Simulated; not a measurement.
# Y5TbNiSb2, PBE: a self-consistent calculation at fixed positions

Program: an electronic-structure code (development build), plane waves with its own PAW datasets. The cell is a crystal's, with a point defect. It was generated, and needn't be a real material.

## Input

Lengths are in Å, energies in eV and positions fractional. Keys for the starting density, mixing and convergence are left out.

```yaml
crystal:
  lattice:
    - [8.006411, 0.003903, -0.02738]
    - [-3.999825, 7.002524, 0.011289]
    - [-0.014072, -0.001425, 4.159175]
  atoms:
    - { symbol: "Y", position: [0.219844, 0.973301, 0.059485] }
    - { symbol: "Y", position: [0.748292, 0.756877, 0.98482] }
    - { symbol: "Y", position: [0.999163, 0.240719, 0.978439] }
    - { symbol: Tb, position: [0.605793, 0.000848, 0.487515] }
    - { symbol: "Y", position: [0.397239, 0.387508, 0.484999] }
    - { symbol: "Y", position: [0.999776, 0.598571, 0.479239] }
    - { symbol: Ni, position: [0.995351, 0.008253, 0.470163] }
    - { symbol: Sb, position: [0.343945, 0.704702, 0.979887] }
    - { symbol: Sb, position: [0.645805, 0.328974, 0.04644] }
kpoints:
  mp_grid: { grid: [3, 3, 4], shift: [0.5, 0.5, 0.0] }
magnetization:
  spin_polarized: false
scf:
  occupations: { method: fermi_dirac }
  lower_state_search: "off"
hamiltonian:
  pseudopotentials: { kind: paw }
  xc: pbe
basis:
  ecutwfc: 420
```

## Result

- Free energy: -47995.7290 eV per cell, -5332.8588 eV per atom (its zero depends on the PAW datasets)
- Energy extrapolated to zero smearing: -47995.1765 eV per cell
- Valence electrons: 122
- k-points at the start of the run: 19
- Spin: not polarised

Electrons near each atom are the smooth valence density's integral over a sphere (radii in Å: Y 1.40, Tb 1.40, Ni 1.38, Sb 1.40). The spheres may overlap, only waves up to 11 Å⁻¹ are summed, and the values aren't ionic charges.

| Atom | Electrons |
|---|---|
| Y 1 | 9.07 |
| Y 2 | 8.95 |
| Y 3 | 8.94 |
| Tb 4 | 16.94 |
| Y 5 | 8.88 |
| Y 6 | 8.89 |
| Ni 7 | 17.62 |
| Sb 8 | 13.34 |
| Sb 9 | 13.31 |

Long-wave Fourier components of the smooth valence density, as its integral over the cell times exp(-iG·r), in electrons:

| h k l | d, Å | Re | Im |
|---|---|---|---|
| 0 1 0 | 7.005 | 19.4 | 1.05 |
| 1 0 0 | 6.954 | 0.91 | 5.09 |
| 1 -1 0 | 6.948 | 1.25 | 4.31 |
| 0 0 1 | 4.159 | -1.01 | -8.44 |
| 1 1 0 | 4.035 | 17.4 | 4.35 |
| 1 -2 0 | 4.032 | 15.0 | 14.2 |
| 2 -1 0 | 4.003 | 21.8 | -3.65 |
| 1 0 -1 | 3.579 | -10.6 | -4.06 |
| 1 -1 -1 | 3.577 | -2.49 | -4.77 |
| 0 1 -1 | 3.577 | -15.5 | 7.24 |
| 0 1 1 | 3.575 | -22.0 | -0.38 |
| 1 -1 1 | 3.560 | -15.5 | -6.57 |
| 1 0 1 | 3.560 | -8.74 | -5.69 |
| 0 2 0 | 3.502 | 9.98 | 3.46 |

This state isn't known to be the ground state.
